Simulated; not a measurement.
# Pd2Sb2Au, PBE: a self-consistent calculation at fixed positions

Program: an electronic-structure code (development build), plane waves with its own PAW datasets. The cell is a crystal's, with a point defect. It was generated, and needn't be a real material.

## Input

Lengths are in Å, energies in eV and positions fractional. Keys for the starting density, mixing and convergence are left out.

```yaml
crystal:
  lattice:
    - [2.144667, 3.661304, -0.014936]
    - [-2.18481, 3.68448, 0.048896]
    - [-0.087546, 0.026891, 5.824525]
  atoms:
    - { symbol: Pd, position: [0.970051, 0.014097, 0.990519] }
    - { symbol: Pd, position: [0.976342, 0.998914, 0.497153] }
    - { symbol: Sb, position: [0.343603, 0.327802, 0.240623] }
    - { symbol: Sb, position: [0.678912, 0.669284, 0.756056] }
    - { symbol: Au, position: [0.637098, 0.672784, 0.186758] }
kpoints:
  mp_grid: { grid: [5, 5, 3], shift: [0.0, 0.5, 0.5] }
magnetization:
  spin_polarized: false
scf:
  occupations: { method: fermi_dirac }
  lower_state_search: "off"
hamiltonian:
  pseudopotentials: { kind: paw }
  xc: pbe
basis:
  ecutwfc: 420
```

## Result

- Free energy: -40062.9843 eV per cell, -8012.5969 eV per atom (its zero depends on the PAW datasets)
- Energy extrapolated to zero smearing: -40062.9527 eV per cell
- Valence electrons: 85
- k-points at the start of the run: 38
- Spin: not polarised

Electrons near each atom are the smooth valence density's integral over a sphere (radii in Å: Pd 1.40, Sb 1.40, Au 1.40). The spheres may overlap, only waves up to 11 Å⁻¹ are summed, and the values aren't ionic charges.

| Atom | Electrons |
|---|---|
| Pd 1 | 17.52 |
| Pd 2 | 17.32 |
| Sb 3 | 13.53 |
| Sb 4 | 13.17 |
| Au 5 | 18.46 |

Long-wave Fourier components of the smooth valence density, as its integral over the cell times exp(-iG·r), in electrons:

| h k l | d, Å | Re | Im |
|---|---|---|---|
| 0 0 1 | 5.822 | 7.56 | -14.5 |
| 0 1 0 | 3.746 | 10.6 | 10.9 |
| 1 0 0 | 3.712 | 7.40 | 15.6 |
| 1 1 0 | 3.673 | 10.7 | -8.52 |
| 0 1 1 | 3.195 | -8.91 | 8.55 |
| 1 0 -1 | 3.160 | 3.89 | -5.03 |
| 1 1 1 | 3.119 | 2.95 | -1.20 |
| 0 1 -1 | 3.108 | 3.41 | -2.71 |
| 1 0 1 | 3.100 | -11.0 | 12.7 |
| 1 1 -1 | 3.094 | -7.09 | -8.43 |
| 0 0 2 | 2.911 | -2.42 | -6.75 |
| 0 1 2 | 2.333 | 32.2 | -1.67 |
| 1 0 -2 | 2.314 | 25.2 | -7.79 |
| 1 1 2 | 2.292 | 22.2 | 11.2 |

This state isn't known to be the ground state.
